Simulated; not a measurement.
# C6Sc2Al6, r2SCAN: a self-consistent calculation at fixed positions

Program: an electronic-structure code (development build), plane waves with its own PAW datasets. The cell is a slab in vacuum. It was generated, and needn't be a real material.

## Input

Lengths are in Å, energies in eV and positions fractional. Keys for the starting density, mixing and convergence are left out.

```yaml
crystal:
  lattice:
    - [16.957731, 0.0, 0.0]
    - [-0.001504, 3.408304, 0.0]
    - [0.0, 0.0, 19.32910734]
  atoms:
    - { symbol: C, position: [0.240962, 0.097891, 0.5163214] }
    - { symbol: C, position: [0.760471, 0.608003, 0.45033105] }
    - { symbol: C, position: [0.588538, 0.079552, 0.50473288] }
    - { symbol: C, position: [0.083852, 0.546293, 0.46879168] }
    - { symbol: C, position: [0.91161, 0.058896, 0.505849] }
    - { symbol: C, position: [0.407457, 0.513642, 0.45462918] }
    - { symbol: Sc, position: [0.993735, 0.562336, 0.5602487] }
    - { symbol: Sc, position: [0.487105, 0.58592, 0.54494298] }
    - { symbol: Al, position: [0.123516, 0.159678, 0.50508951] }
    - { symbol: Al, position: [0.63033, 0.536897, 0.4397513] }
    - { symbol: Al, position: [0.361026, 0.067241, 0.51015032] }
    - { symbol: Al, position: [0.875124, 0.59452, 0.4583448] }
    - { symbol: Al, position: [0.733109, 0.064453, 0.50401112] }
    - { symbol: Al, position: [0.262991, 0.561462, 0.4575279] }
kpoints:
  mp_grid: { grid: [1, 5, 1], shift: [0.0, 0.5, 0.0] }
magnetization:
  spin_polarized: false
scf:
  occupations: { method: fermi_dirac }
  lower_state_search: "off"
hamiltonian:
  pseudopotentials: { kind: paw }
  xc: r2scan
efield:
  axis: 3
  dipole_correction: true
basis:
  ecutwfc: 500
```

## Result

- Free energy: -9017.8117 eV per cell, -644.1294 eV per atom (its zero depends on the PAW datasets)
- Energy extrapolated to zero smearing: -9017.6727 eV per cell
- Valence electrons: 64
- k-points at the start of the run: 3
- Spin: not polarised

Electrons near each atom are the smooth valence density's integral over a sphere (radii in Å: C 1.06, Sc 1.40, Al 1.40). The spheres may overlap, only waves up to 11 Å⁻¹ are summed, and the values aren't ionic charges.

| Atom | Electrons |
|---|---|
| C 1 | 3.77 |
| C 2 | 3.77 |
| C 3 | 3.47 |
| C 4 | 3.68 |
| C 5 | 3.62 |
| C 6 | 3.50 |
| Sc 7 | 9.50 |
| Sc 8 | 9.50 |
| Al 9 | 3.02 |
| Al 10 | 2.00 |
| Al 11 | 2.52 |
| Al 12 | 2.51 |
| Al 13 | 2.25 |
| Al 14 | 2.22 |

Long-wave Fourier components of the smooth valence density, as its integral over the cell times exp(-iG·r), in electrons:

| h k l | d, Å | Re | Im |
|---|---|---|---|
| 0 0 1 | 19.329 | -60.7 | 2.23 |
| 1 0 0 | 16.958 | 0.35 | -0.59 |
| 1 0 1 | 12.747 | 1.03 | 2.06 |
| 1 0 -1 | 12.747 | -1.40 | -0.63 |
| 0 0 2 | 9.665 | 51.6 | -4.18 |
| 2 0 0 | 8.479 | 13.7 | 2.53 |
| 1 0 2 | 8.397 | -2.39 | -3.19 |
| 1 0 -2 | 8.397 | 1.86 | 1.16 |
| 2 0 1 | 7.765 | -13.2 | 4.36 |
| 2 0 -1 | 7.765 | -12.4 | -9.02 |
| 0 0 3 | 6.443 | -39.1 | 5.65 |
| 2 0 2 | 6.374 | 11.0 | -10.3 |
| 2 0 -2 | 6.374 | 9.61 | 13.8 |
| 1 0 3 | 6.023 | 3.44 | 3.55 |

This state isn't known to be the ground state.
